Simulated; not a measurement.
# FeSnTi, PBE: a self-consistent calculation at fixed positions

Program: an electronic-structure code (development build), plane waves with its own PAW datasets. The cell is strained, with displaced atoms. It was generated, and needn't be a real material.

## Input

Lengths are in Å, energies in eV and positions fractional. Keys for the starting density, mixing and convergence are left out.

```yaml
crystal:
  lattice:
    - [0.005697, 3.239928, 3.202046]
    - [3.198826, 0.012594, 3.195149]
    - [3.269009, 3.303214, -0.057588]
  atoms:
    - { symbol: Fe, position: [0.021733, 0.99182, 0.026767] }
    - { symbol: Sn, position: [0.532973, 0.470606, 0.490015] }
    - { symbol: Ti, position: [0.23283, 0.231298, 0.255273] }
kpoints:
  mp_grid: { grid: [5, 5, 5], shift: [0.5, 0.5, 0.0] }
magnetization:
  spin_polarized: false
scf:
  occupations: { method: fermi_dirac }
  lower_state_search: "off"
hamiltonian:
  pseudopotentials: { kind: paw }
  xc: pbe
basis:
  ecutwfc: 420
```

## Result

- Free energy: -13002.3512 eV per cell, -4334.1171 eV per atom (its zero depends on the PAW datasets)
- Energy extrapolated to zero smearing: -13002.2749 eV per cell
- Valence electrons: 42
- k-points at the start of the run: 63
- Spin: not polarised

Electrons near each atom are the smooth valence density's integral over a sphere (radii in Å: Fe 1.40, Sn 1.40, Ti 1.40). The spheres may overlap, only waves up to 11 Å⁻¹ are summed, and the values aren't ionic charges.

| Atom | Electrons |
|---|---|
| Fe 1 | 15.26 |
| Sn 2 | 12.30 |
| Ti 3 | 10.83 |

Long-wave Fourier components of the smooth valence density, as its integral over the cell times exp(-iG·r), in electrons:

| h k l | d, Å | Re | Im |
|---|---|---|---|
| 0 0 1 | 3.816 | 2.65 | -11.3 |
| 1 1 1 | 3.727 | 1.08 | 4.61 |
| 1 0 0 | 3.719 | 4.16 | -8.08 |
| 0 1 0 | 3.707 | 4.25 | -9.41 |
| 1 0 1 | 3.264 | 12.3 | -5.48 |
| 0 1 1 | 3.230 | 12.5 | 0.06 |
| 1 1 0 | 3.227 | 13.0 | -2.97 |
| 1 1 2 | 2.323 | 20.6 | -2.38 |
| 0 1 -1 | 2.312 | 21.2 | 3.71 |
| 1 0 -1 | 2.306 | 21.2 | -0.55 |
| 2 1 1 | 2.277 | 20.1 | -2.96 |
| 1 -1 0 | 2.270 | 20.5 | -4.14 |
| 1 2 1 | 2.261 | 20.4 | 1.16 |
| 1 0 2 | 1.989 | 2.02 | 1.37 |

This state isn't known to be the ground state.
